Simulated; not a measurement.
# Zn4Se2, a composed functional: a self-consistent calculation at fixed positions

Program: an electronic-structure code (development build), plane waves with its own PAW datasets. The cell is a known structure type with other elements put in, then strained and with its atoms displaced. It was generated, and needn't be a real material.

## Input

Lengths are in Å, energies in eV and positions fractional. Keys for the starting density, mixing and convergence are left out.

```yaml
crystal:
  lattice:
    - [-0.053877, 3.626937, 3.671562]
    - [3.676704, -0.064026, 3.68171]
    - [3.756665, 3.717046, -0.143986]
  atoms:
    - { symbol: Zn, position: [0.630084, 0.647204, 0.605256] }
    - { symbol: Zn, position: [0.156683, 0.59317, 0.675013] }
    - { symbol: Zn, position: [0.57467, 0.675023, 0.071715] }
    - { symbol: Zn, position: [0.653129, 0.166903, 0.581379] }
    - { symbol: Se, position: [0.974067, 0.030966, 0.037763] }
    - { symbol: Se, position: [0.271841, 0.26131, 0.216108] }
kpoints:
  mp_grid: { grid: [4, 4, 4], shift: [0.5, 0.5, 0.0] }
magnetization:
  spin_polarized: false
scf:
  occupations: { method: fermi_dirac, width: 0.1269 }
  lower_state_search: "off"
hamiltonian:
  pseudopotentials: { kind: paw }
  xc: { exchange: { rpbe: 0.47, slater: 0.53 }, correlation: pbe }
total_charge: 2
basis:
  ecutwfc: 420
```

## Result

- Free energy: -23893.7675 eV per cell, -3982.2946 eV per atom (its zero depends on the PAW datasets)
- Energy extrapolated to zero smearing: -23893.7094 eV per cell
- Valence electrons: 78
- k-points at the start of the run: 32
- Spin: not polarised

Electrons near each atom are the smooth valence density's integral over a sphere (radii in Å: Zn 1.40, Se 1.40). The spheres may overlap, only waves up to 11 Å⁻¹ are summed, and the values aren't ionic charges.

| Atom | Electrons |
|---|---|
| Zn 1 | 11.05 |
| Zn 2 | 10.97 |
| Zn 3 | 10.96 |
| Zn 4 | 11.00 |
| Se 5 | 14.49 |
| Se 6 | 14.51 |

Long-wave Fourier components of the smooth valence density, as its integral over the cell times exp(-iG·r), in electrons:

| h k l | d, Å | Re | Im |
|---|---|---|---|
| 0 0 1 | 4.429 | 3.43 | -0.35 |
| 0 1 0 | 4.306 | -1.90 | -1.91 |
| 1 0 0 | 4.289 | -4.69 | 0.75 |
| 1 1 1 | 4.208 | -1.31 | -2.88 |
| 1 1 0 | 3.744 | 2.67 | 1.37 |
| 0 1 1 | 3.742 | -2.49 | -6.76 |
| 1 0 1 | 3.702 | 0.70 | -4.85 |
| 1 0 -1 | 2.695 | 17.8 | -4.85 |
| 0 1 -1 | 2.688 | 21.0 | 8.27 |
| 1 1 2 | 2.639 | 18.5 | -11.8 |
| 1 -1 0 | 2.624 | 18.2 | 10.5 |
| 1 2 1 | 2.601 | 19.3 | -1.07 |
| 2 1 1 | 2.580 | 18.3 | 4.15 |
| 1 1 -1 | 2.306 | 11.5 | -16.6 |

This state isn't known to be the ground state.
